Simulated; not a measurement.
# Gd3Pd3Hg3, PBE +U: a self-consistent calculation at fixed positions

Program: an electronic-structure code (development build), plane waves with its own PAW datasets. The cell is a known structure type with other elements put in, then strained and with its atoms displaced. It was generated, and needn't be a real material.

## Input

Lengths are in Å, energies in eV and positions fractional. Keys for the starting density, mixing and convergence are left out.

```yaml
crystal:
  lattice:
    - [3.660945, 6.612512, 0.067014]
    - [-3.730534, 6.652689, 0.061821]
    - [0.002683, 0.038436, 3.891341]
  atoms:
    - { symbol: Gd, position: [0.534873, 0.452402, 0.94382], spin: 7.0 }
    - { symbol: Gd, position: [0.404278, 0.027884, 0.018026], spin: -7.0 }
    - { symbol: Gd, position: [0.009313, 0.592863, 0.9075], spin: 7.0 }
    - { symbol: Pd, position: [0.040989, 0.026473, 0.959342], spin: -1.0 }
    - { symbol: Pd, position: [0.644438, 0.721654, 0.574753], spin: 1.0 }
    - { symbol: Pd, position: [0.32438, 0.3384, 0.399181], spin: -1.0 }
    - { symbol: Hg, position: [0.270327, 0.707064, 0.493876] }
    - { symbol: Hg, position: [0.740304, 0.984655, 0.449789] }
    - { symbol: Hg, position: [0.012554, 0.273027, 0.396788] }
kpoints:
  mp_grid: { grid: [3, 3, 5], shift: [0.0, 0.0, 0.5] }
magnetization:
  spin_polarized: true
scf:
  occupations: { method: fermi_dirac, width: 0.129 }
hamiltonian:
  pseudopotentials: { kind: paw }
  xc: pbe
  hubbard:
    projectors: all-electron-ortho-atomic
    sites: [{ species: Pd, l: d, u_eff: 1.42 }]
basis:
  ecutwfc: 420
```

## Result

- Free energy: -90357.6063 eV per cell, -10039.7340 eV per atom (its zero depends on the PAW datasets)
- Energy extrapolated to zero smearing: -90357.4171 eV per cell
- Valence electrons: 168
- k-points at the start of the run: 23
- Spin: collinear
- Total spin moment of the cell: about 7.3 μB

Electrons near each atom are the smooth valence density's integral over a sphere (radii in Å: Gd 1.40, Pd 1.40, Hg 1.40). The spheres may overlap, only waves up to 11 Å⁻¹ are summed, and the values aren't ionic charges. The spin moments are the program's own, from other spheres that don't overlap.

| Atom | Electrons | Spin moment, μB |
|---|---|---|
| Gd 1 | 15.85 | 6.86 |
| Gd 2 | 15.92 | -6.84 |
| Gd 3 | 15.81 | 6.89 |
| Pd 4 | 17.39 | 0.00 |
| Pd 5 | 17.52 | 0.00 |
| Pd 6 | 17.65 | -0.01 |
| Hg 7 | 18.89 | 0.01 |
| Hg 8 | 18.74 | 0.00 |
| Hg 9 | 18.82 | 0.00 |

Long-wave Fourier components of the smooth valence density, as its integral over the cell times exp(-iG·r), in electrons:

| h k l | d, Å | Re | Im |
|---|---|---|---|
| 1 1 0 | 6.631 | -4.73 | 1.95 |
| 0 1 0 | 6.486 | 2.53 | 2.04 |
| 1 0 0 | 6.427 | 0.36 | -13.5 |
| 0 0 1 | 3.891 | -16.2 | -2.80 |
| 1 2 0 | 3.812 | -6.05 | -1.13 |
| 2 1 0 | 3.776 | 3.95 | -20.1 |
| 1 -1 0 | 3.696 | 16.3 | 20.2 |
| 1 1 1 | 3.385 | 11.5 | -2.57 |
| 0 1 1 | 3.349 | -16.4 | -15.0 |
| 1 0 1 | 3.345 | -3.66 | -7.66 |
| 1 1 -1 | 3.328 | 4.06 | -12.6 |
| 0 1 -1 | 3.324 | 26.0 | -0.95 |
| 2 2 0 | 3.316 | 10.9 | -3.21 |
| 1 0 -1 | 3.312 | 13.4 | -4.67 |

This state isn't known to be the ground state.
